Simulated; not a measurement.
# AuZn2Cu, a composed functional: a self-consistent calculation at fixed positions

Program: an electronic-structure code (development build), plane waves with its own PAW datasets. The cell is strained, with displaced atoms. It was generated, and needn't be a real material.

## Input

Lengths are in Å, energies in eV and positions fractional. Keys for the starting density, mixing and convergence are left out.

```yaml
crystal:
  lattice:
    - [-0.111881, 2.972173, 3.212892]
    - [3.138661, -0.113435, 3.214446]
    - [3.120756, 2.955822, -0.095529]
  atoms:
    - { symbol: Au, position: [0.010513, 0.991858, 0.008571] }
    - { symbol: Zn, position: [0.247337, 0.258086, 0.244881] }
    - { symbol: Zn, position: [0.732957, 0.773156, 0.759918] }
    - { symbol: Cu, position: [0.485787, 0.504425, 0.513128] }
kpoints:
  mp_grid: { grid: [5, 5, 5], shift: [0.5, 0.5, 0.5] }
magnetization:
  spin_polarized: false
scf:
  occupations: { method: fermi_dirac }
  lower_state_search: "off"
hamiltonian:
  pseudopotentials: { kind: paw }
  xc: { exchange: r2scan, correlation: pbesol }
basis:
  ecutwfc: 500
```

## Result

- Free energy: -26474.8894 eV per cell, -6618.7224 eV per atom (its zero depends on the PAW datasets)
- Energy extrapolated to zero smearing: -26474.8701 eV per cell
- Valence electrons: 62
- k-points at the start of the run: 63
- Spin: not polarised

Electrons near each atom are the smooth valence density's integral over a sphere (radii in Å: Au 1.40, Zn 1.40, Cu 1.40). The spheres may overlap, only waves up to 11 Å⁻¹ are summed, and the values aren't ionic charges.

| Atom | Electrons |
|---|---|
| Au 1 | 17.94 |
| Zn 2 | 11.24 |
| Zn 3 | 11.25 |
| Cu 4 | 18.36 |

Long-wave Fourier components of the smooth valence density, as its integral over the cell times exp(-iG·r), in electrons:

| h k l | d, Å | Re | Im |
|---|---|---|---|
| 0 1 0 | 3.694 | -1.25 | 1.06 |
| 1 0 0 | 3.685 | -2.93 | -2.37 |
| 0 0 1 | 3.656 | -1.23 | 0.55 |
| 1 1 1 | 3.514 | -3.21 | -0.54 |
| 1 1 0 | 3.259 | 10.0 | 1.39 |
| 0 1 1 | 3.183 | 9.99 | 0.28 |
| 1 0 1 | 3.018 | 9.44 | -2.12 |
| 1 0 -1 | 2.312 | 35.4 | 3.15 |
| 0 1 -1 | 2.250 | 34.8 | 0.40 |
| 1 2 1 | 2.243 | 34.5 | -2.82 |
| 1 -1 0 | 2.238 | 34.3 | 2.68 |
| 2 1 1 | 2.180 | 33.8 | -0.11 |
| 1 1 2 | 2.145 | 33.2 | -3.10 |
| 1 1 -1 | 1.973 | -4.89 | -1.35 |

This state isn't known to be the ground state.
